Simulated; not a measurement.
# O4Ni2Ca2, PBE with spin-orbit coupling: a self-consistent calculation at fixed positions

Program: an electronic-structure code (development build), plane waves with its own PAW datasets. The cell is a known structure type with other elements put in, at an estimated volume. It was generated, and needn't be a real material.

## Input

Lengths are in Å, energies in eV and positions fractional. Keys for the starting density, mixing and convergence are left out.

```yaml
crystal:
  lattice:
    - [2.78015324, 1.49178982, 0.0]
    - [2.04224949, 0.0, -5.46224546]
    - [-0.73790376, 4.47536945, -5.46224546]
  atoms:
    - { symbol: O, position: [0.417, 0.344, 0.861] }
    - { symbol: O, position: [0.917, 0.844, 0.361] }
    - { symbol: O, position: [0.083, 0.156, 0.639] }
    - { symbol: O, position: [0.583, 0.656, 0.139] }
    - { symbol: Ni, position: [0.0, 0.0, 0.0], spin: 2, spin_axis: [-0.10393, 0.63034, -0.76933] }
    - { symbol: Ni, position: [0.5, 0.5, 0.5], spin: 2, spin_axis: [-0.10393, 0.63034, -0.76933] }
    - { symbol: Ca, position: [0.25, 0.25, 0.25] }
    - { symbol: Ca, position: [0.75, 0.75, 0.75] }
kpoints:
  mp_grid: { grid: [6, 4, 4], shift: [0.0, 0.5, 0.0] }
magnetization:
  noncollinear: true
  spin_orbit: true
scf:
  occupations: { method: fermi_dirac, width: 0.0237 }
hamiltonian:
  pseudopotentials: { kind: paw_fr }
  xc: pbe
basis:
  ecutwfc: 420
```

## Result

- Free energy: -17586.4634 eV per cell, -2198.3079 eV per atom (its zero depends on the PAW datasets)
- Energy extrapolated to zero smearing: -17586.4634 eV per cell
- Valence electrons: 80
- k-points at the start of the run: 48
- Spin: spinor wavefunctions
- Total spin moment of the cell: about (-0.8, 3.0, -2.5) μB

Electrons near each atom are the smooth valence density's integral over a sphere (radii in Å: O 0.95, Ni 1.38, Ca 1.40). The spheres may overlap, only waves up to 11 Å⁻¹ are summed, and the values aren't ionic charges. The spin moments are the program's own, under a smooth weight round each atom that overlaps its neighbours', so an atom can show some of a neighbour's spin and they needn't add up to the total.

| Atom | Electrons | Spin moment (x, y, z), μB |
|---|---|---|
| O 1 | 5.67 | -0.06, 0.21, -0.18 |
| O 2 | 5.67 | -0.06, 0.21, -0.18 |
| O 3 | 5.67 | -0.06, 0.21, -0.18 |
| O 4 | 5.67 | -0.06, 0.21, -0.18 |
| Ni 5 | 17.68 | -0.31, 1.14, -0.98 |
| Ni 6 | 17.68 | -0.31, 1.14, -0.98 |
| Ca 7 | 8.71 | -0.01, 0.02, -0.02 |
| Ca 8 | 8.71 | -0.01, 0.02, -0.02 |

Long-wave Fourier components of the smooth valence density, as its integral over the cell times exp(-iG·r), in electrons:

| h k l | d, Å | Re | Im |
|---|---|---|---|
| 0 1 1 | 5.462 | 22.7 | 0.00 |
| 1 1 0 | 2.755 | 16.5 | 0.00 |
| 0 2 2 | 2.731 | 21.6 | 0.00 |
| 1 0 -1 | 2.604 | 19.8 | 0.00 |
| 0 0 2 | 2.589 | 12.3 | 0.00 |
| 1 0 1 | 2.589 | 12.3 | 0.00 |
| 0 1 -1 | 2.515 | 18.6 | 0.00 |
| 1 1 2 | 2.515 | 18.6 | 0.00 |
| 1 2 1 | 2.337 | 46.7 | 0.00 |
| 0 1 3 | 2.196 | 43.0 | 0.00 |
| 1 -1 0 | 2.196 | 43.0 | 0.00 |
| 1 -1 -2 | 2.084 | 6.68 | 0.00 |
| 0 2 0 | 2.067 | 9.37 | 0.00 |
| 1 2 3 | 2.067 | 9.37 | 0.00 |

This state isn't known to be the ground state.
